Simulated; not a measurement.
# MgCl2O2H4PdSr2F, a composed functional: a self-consistent calculation at fixed positions

Program: an electronic-structure code (development build), plane waves with its own PAW datasets. The cell is a stack of two films. It was generated, and needn't be a real material.

## Input

Lengths are in Å, energies in eV and positions fractional. Keys for the starting density, mixing and convergence are left out.

```yaml
crystal:
  lattice:
    - [3.506709, 0.042628, -0.002881]
    - [-0.09263, -7.749454, 0.075105]
    - [-0.006173, -0.074051, 7.690647]
  atoms:
    - { symbol: Mg, position: [0.784763, 0.338919, 0.339276] }
    - { symbol: Cl, position: [0.129283, 0.836678, 0.082483] }
    - { symbol: Cl, position: [0.236451, 0.342101, 0.088389] }
    - { symbol: O, position: [0.777142, 0.108884, 0.331094] }
    - { symbol: O, position: [0.774626, 0.565548, 0.336422] }
    - { symbol: H, position: [0.631365, 0.043384, 0.424289] }
    - { symbol: H, position: [0.889629, 0.022493, 0.235318] }
    - { symbol: H, position: [0.880264, 0.657588, 0.278542] }
    - { symbol: H, position: [0.641034, 0.643192, 0.416116] }
    - { symbol: Pd, position: [0.909997, 0.049986, 0.640515] }
    - { symbol: Sr, position: [0.912626, 0.674187, 0.784875] }
    - { symbol: Sr, position: [0.415137, 0.296263, 0.846339] }
    - { symbol: F, position: [0.406587, 0.543888, 0.655285] }
kpoints:
  mp_grid: { grid: [5, 3, 3], shift: [0.5, 0.5, 0.0] }
magnetization:
  spin_polarized: false
scf:
  occupations: { method: cold, width: 0.1376 }
  lower_state_search: "off"
hamiltonian:
  pseudopotentials: { kind: paw }
  xc:
    exchange: { pbe: { weight: 1.0, kappa: 1.049, mu: 0.1916 } }
    correlation: pbesol
basis:
  ecutwfc: 420
```

## Result

- Free energy: -20124.0960 eV per cell, -1548.0074 eV per atom (its zero depends on the PAW datasets)
- Energy extrapolated to zero smearing: -20124.0904 eV per cell
- Valence electrons: 85
- k-points at the start of the run: 23
- Spin: not polarised

Electrons near each atom are the smooth valence density's integral over a sphere (radii in Å: Mg 1.40, Cl 1.28, O 0.95, H 0.66, Pd 1.40, Sr 1.40, F 0.96). The spheres may overlap, only waves up to 11 Å⁻¹ are summed, and the values aren't ionic charges.

| Atom | Electrons |
|---|---|
| Mg 1 | 10.10 |
| Cl 2 | 6.24 |
| Cl 3 | 6.69 |
| O 4 | 5.98 |
| O 5 | 6.13 |
| H 6 | 0.98 |
| H 7 | 0.78 |
| H 8 | 1.23 |
| H 9 | 0.98 |
| Pd 10 | 17.18 |
| Sr 11 | 8.20 |
| Sr 12 | 8.75 |
| F 13 | 6.75 |

Long-wave Fourier components of the smooth valence density, as its integral over the cell times exp(-iG·r), in electrons:

| h k l | d, Å | Re | Im |
|---|---|---|---|
| 0 1 0 | 7.747 | -1.88 | -12.0 |
| 0 0 1 | 7.690 | -9.18 | 7.35 |
| 0 1 1 | 5.511 | -10.1 | 9.19 |
| 0 1 -1 | 5.405 | -0.30 | -1.76 |
| 0 2 0 | 3.873 | 5.61 | -7.67 |
| 0 0 2 | 3.845 | -17.0 | -2.38 |
| 1 0 0 | 3.506 | 12.7 | 15.0 |
| 0 2 1 | 3.486 | -5.15 | 21.3 |
| 0 1 2 | 3.471 | 10.9 | -12.4 |
| 0 2 -1 | 3.433 | -27.8 | 9.30 |
| 0 1 -2 | 3.418 | -2.33 | 14.7 |
| 1 -1 0 | 3.223 | 10.2 | 1.26 |
| 1 0 -1 | 3.192 | -12.5 | -18.3 |
| 1 0 1 | 3.188 | 4.80 | -17.9 |

This state isn't known to be the ground state.
